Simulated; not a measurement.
# CaO6Pd, PBE with spin-orbit coupling: a self-consistent calculation at fixed positions

Program: an electronic-structure code (development build), plane waves with its own PAW datasets. The cell is a known structure type with other elements put in, at an estimated volume. It was generated, and needn't be a real material.

## Input

Lengths are in Å, energies in eV and positions fractional. Keys for the starting density, mixing and convergence are left out.

```yaml
crystal:
  lattice:
    - [2.473593, -4.284387, 0.0]
    - [-2.473593, 1.428126, 4.635799]
    - [-2.473593, -4.284387, 0.0]
  atoms:
    - { symbol: Ca, position: [0.0, 0.5, 0.5] }
    - { symbol: O, position: [0.154, 0.79, 0.751] }
    - { symbol: O, position: [0.541, 0.79, 0.095] }
    - { symbol: O, position: [0.885, 0.79, 0.364] }
    - { symbol: O, position: [0.846, 0.21, 0.249] }
    - { symbol: O, position: [0.459, 0.21, 0.905] }
    - { symbol: O, position: [0.115, 0.21, 0.636] }
    - { symbol: Pd, position: [0.0, 0.0, 0.0], spin: 1, spin_axis: [0.5, -0.86603, 0.0] }
kpoints:
  mp_grid: { grid: [5, 4, 5], shift: [0.0, 0.5, 0.0] }
magnetization:
  noncollinear: true
  spin_orbit: true
scf:
  occupations: { method: fermi_dirac }
hamiltonian:
  pseudopotentials: { kind: paw_fr }
  xc: pbe
basis:
  ecutwfc: 420
```

## Result

- Free energy: -12180.3742 eV per cell, -1522.5468 eV per atom (its zero depends on the PAW datasets)
- Energy extrapolated to zero smearing: -12180.2957 eV per cell
- Valence electrons: 64
- k-points at the start of the run: 50
- Spin: spinor wavefunctions
- Total spin moment of the cell: about (0.6, -0.7, -5.8) μB

Electrons near each atom are the smooth valence density's integral over a sphere (radii in Å: Ca 1.40, O 0.95, Pd 1.40). The spheres may overlap, only waves up to 11 Å⁻¹ are summed, and the values aren't ionic charges. The spin moments are the program's own, under a smooth weight round each atom that overlaps its neighbours', so an atom can show some of a neighbour's spin and they needn't add up to the total.

| Atom | Electrons | Spin moment (x, y, z), μB |
|---|---|---|
| Ca 1 | 9.21 | 0.01, -0.01, -0.12 |
| O 2 | 5.55 | 0.08, -0.13, -0.85 |
| O 3 | 5.55 | 0.11, -0.11, -0.85 |
| O 4 | 5.55 | 0.09, -0.09, -0.85 |
| O 5 | 5.55 | 0.08, -0.13, -0.85 |
| O 6 | 5.55 | 0.11, -0.11, -0.85 |
| O 7 | 5.55 | 0.09, -0.09, -0.85 |
| Pd 8 | 19.69 | 0.10, -0.12, -0.92 |

Long-wave Fourier components of the smooth valence density, as its integral over the cell times exp(-iG·r), in electrons:

| h k l | d, Å | Re | Im |
|---|---|---|---|
| 0 1 0 | 4.636 | 14.7 | 0.00 |
| 0 0 1 | 4.095 | 8.33 | 0.00 |
| 1 -1 0 | 4.095 | 8.33 | 0.00 |
| 1 0 1 | 4.095 | 8.33 | 0.00 |
| 0 1 1 | 3.648 | 22.7 | 0.00 |
| 1 0 0 | 3.648 | 22.8 | 0.00 |
| 1 -1 1 | 3.648 | 22.8 | 0.00 |
| 1 1 1 | 2.700 | 13.4 | 0.00 |
| 0 1 -1 | 2.700 | 13.4 | 0.00 |
| 1 -2 0 | 2.700 | 13.4 | 0.00 |
| 1 -1 -1 | 2.474 | 3.52 | 0.00 |
| 1 0 2 | 2.474 | 3.52 | 0.00 |
| 2 -1 1 | 2.474 | 3.52 | 0.00 |
| 0 2 1 | 2.333 | 4.46 | 0.00 |

This state isn't known to be the ground state.
